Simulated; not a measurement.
# F6CrHg, PBE +U: a self-consistent calculation at fixed positions

Program: an electronic-structure code (development build), plane waves with its own PAW datasets. The cell is strained, with displaced atoms. It was generated, and needn't be a real material.

## Input

Lengths are in Å, energies in eV and positions fractional. Keys for the starting density, mixing and convergence are left out.

```yaml
crystal:
  lattice:
    - [5.071896, 0.097365, 0.055242]
    - [-2.451628, 4.477543, 0.015584]
    - [-0.00499, -2.97122, 4.826814]
  atoms:
    - { symbol: F, position: [0.254262, 0.912244, 0.787073] }
    - { symbol: F, position: [0.849335, 0.050954, 0.733451] }
    - { symbol: F, position: [0.622112, 0.546776, 0.795605] }
    - { symbol: F, position: [0.755395, 0.167629, 0.194777] }
    - { symbol: F, position: [0.105702, 0.814088, 0.192435] }
    - { symbol: F, position: [0.354593, 0.418432, 0.211883] }
    - { symbol: Cr, position: [0.980007, 0.976073, 0.980966] }
    - { symbol: Hg, position: [0.43777, 0.986634, 0.556919] }
kpoints:
  mp_grid: { grid: [4, 5, 4], shift: [0.5, 0.5, 0.5] }
magnetization:
  spin_polarized: true
scf:
  occupations: { method: fermi_dirac }
hamiltonian:
  pseudopotentials: { kind: paw }
  xc: pbe
  hubbard:
    projectors: all-electron-ortho-atomic
    sites: [{ species: Cr, l: d, u_eff: 2.65 }]
basis:
  ecutwfc: 420
```

## Result

- Free energy: -22035.2490 eV per cell, -2754.4061 eV per atom (its zero depends on the PAW datasets)
- Energy extrapolated to zero smearing: -22035.2358 eV per cell
- Valence electrons: 76
- k-points at the start of the run: 40
- Spin: collinear
- Total spin moment of the cell: about 2.0 μB

Electrons near each atom are the smooth valence density's integral over a sphere (radii in Å: F 0.96, Cr 1.40, Hg 1.40). The spheres may overlap, only waves up to 11 Å⁻¹ are summed, and the values aren't ionic charges. The spin moments are the program's own, from other spheres that don't overlap.

| Atom | Electrons | Spin moment, μB |
|---|---|---|
| F 1 | 7.05 | -0.01 |
| F 2 | 6.75 | 0.00 |
| F 3 | 6.72 | -0.01 |
| F 4 | 6.64 | -0.04 |
| F 5 | 6.67 | -0.03 |
| F 6 | 6.66 | -0.03 |
| Cr 7 | 14.50 | 1.73 |
| Hg 8 | 19.26 | -0.03 |

Eigenvalues of the Hubbard occupation matrices (spin up; spin down):

- Cr 7 3d: 0.34 0.35 0.39 0.96 0.97; 0.13 0.13 0.17 0.27 0.28

Long-wave Fourier components of the smooth valence density, as its integral over the cell times exp(-iG·r), in electrons:

| h k l | d, Å | Re | Im |
|---|---|---|---|
| 0 0 1 | 4.854 | 4.73 | 7.35 |
| 1 0 0 | 4.328 | -3.22 | -3.89 |
| 0 1 -1 | 4.297 | 2.11 | -10.8 |
| 1 -1 0 | 4.160 | -0.90 | -7.23 |
| 0 1 0 | 3.874 | 30.0 | 3.11 |
| 1 0 -1 | 3.778 | 25.6 | 10.7 |
| 1 -1 1 | 3.751 | 25.7 | 1.95 |
| 1 0 1 | 2.868 | 15.0 | -0.08 |
| 0 1 -2 | 2.811 | 16.1 | 10.5 |
| 1 -1 -1 | 2.780 | 16.0 | -0.62 |
| 1 1 -1 | 2.635 | 4.97 | 9.95 |
| 1 -2 1 | 2.550 | 6.03 | 0.81 |
| 2 -1 0 | 2.534 | -0.19 | 7.30 |
| 0 1 1 | 2.470 | -7.07 | 9.88 |

This state isn't known to be the ground state.
